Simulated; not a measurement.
# BrF6, PBE: a self-consistent calculation at fixed positions

Program: an electronic-structure code (development build), plane waves with its own PAW datasets. The system is an isolated atom, molecule or cluster in a periodic box.

## Input

Lengths are in Å, energies in eV and positions fractional. Keys for the starting density, mixing and convergence are left out.

```yaml
crystal:
  lattice:
    - [12.710944, 0.0, 0.0]
    - [0.0, 12.244637, 0.0]
    - [0.0, 0.0, 12.178405]
  atoms:
    - { symbol: Br, position: [0.504103417, 0.511198319, 0.507021597] }
    - { symbol: F, position: [0.499989014, 0.610506892, 0.57387132] }
    - { symbol: F, position: [0.517390996, 0.561052538, 0.391611351] }
    - { symbol: F, position: [0.518449677, 0.389493108, 0.443488742] }
    - { symbol: F, position: [0.494388819, 0.42892818, 0.608388649] }
    - { symbol: F, position: [0.375204359, 0.493492146, 0.483249229] }
    - { symbol: F, position: [0.624795641, 0.504095804, 0.523267134] }
kpoints:
  mp_grid: { grid: [1, 1, 1], shift: [0.0, 0.0, 0.0] }
magnetization:
  spin_polarized: false
scf:
  occupations: { method: fermi_dirac }
  lower_state_search: "off"
hamiltonian:
  pseudopotentials: { kind: paw }
  xc: pbe
total_charge: 1
basis:
  ecutwfc: 420
```

## Result

- Free energy: -7609.3024 eV per cell, -1087.0432 eV per atom (its zero depends on the PAW datasets)
- Energy extrapolated to zero smearing: -7609.3024 eV per cell
- Valence electrons: 48
- k-points at the start of the run: 1
- Spin: not polarised

Electrons near each atom are the smooth valence density's integral over a sphere (radii in Å: Br 1.40, F 0.96). The spheres may overlap, only waves up to 11 Å⁻¹ are summed, and the values aren't ionic charges.

| Atom | Electrons |
|---|---|
| Br 1 | 13.68 |
| F 2 | 6.96 |
| F 3 | 6.88 |
| F 4 | 6.78 |
| F 5 | 6.84 |
| F 6 | 6.73 |
| F 7 | 6.90 |

Long-wave Fourier components of the smooth valence density, as its integral over the cell times exp(-iG·r), in electrons:

| h k l | d, Å | Re | Im |
|---|---|---|---|
| 1 0 0 | 12.711 | -42.9 | 1.44 |
| 0 1 0 | 12.245 | -42.6 | -0.26 |
| 0 0 1 | 12.178 | -42.6 | 1.17 |
| 1 1 0 | 8.819 | 37.5 | -0.98 |
| 1 -1 0 | 8.819 | 37.9 | -1.43 |
| 1 0 1 | 8.794 | 37.4 | -2.34 |
| 1 0 -1 | 8.794 | 38.1 | -0.13 |
| 0 1 1 | 8.635 | 37.8 | -0.55 |
| 0 1 -1 | 8.635 | 38.0 | 1.25 |
| 1 1 1 | 7.143 | -32.6 | 1.47 |
| 1 1 -1 | 7.143 | -33.6 | -0.06 |
| 1 -1 1 | 7.143 | -33.0 | 2.23 |
| 1 -1 -1 | 7.143 | -33.7 | 0.44 |
| 2 0 0 | 6.356 | 30.8 | -2.71 |

This state isn't known to be the ground state.
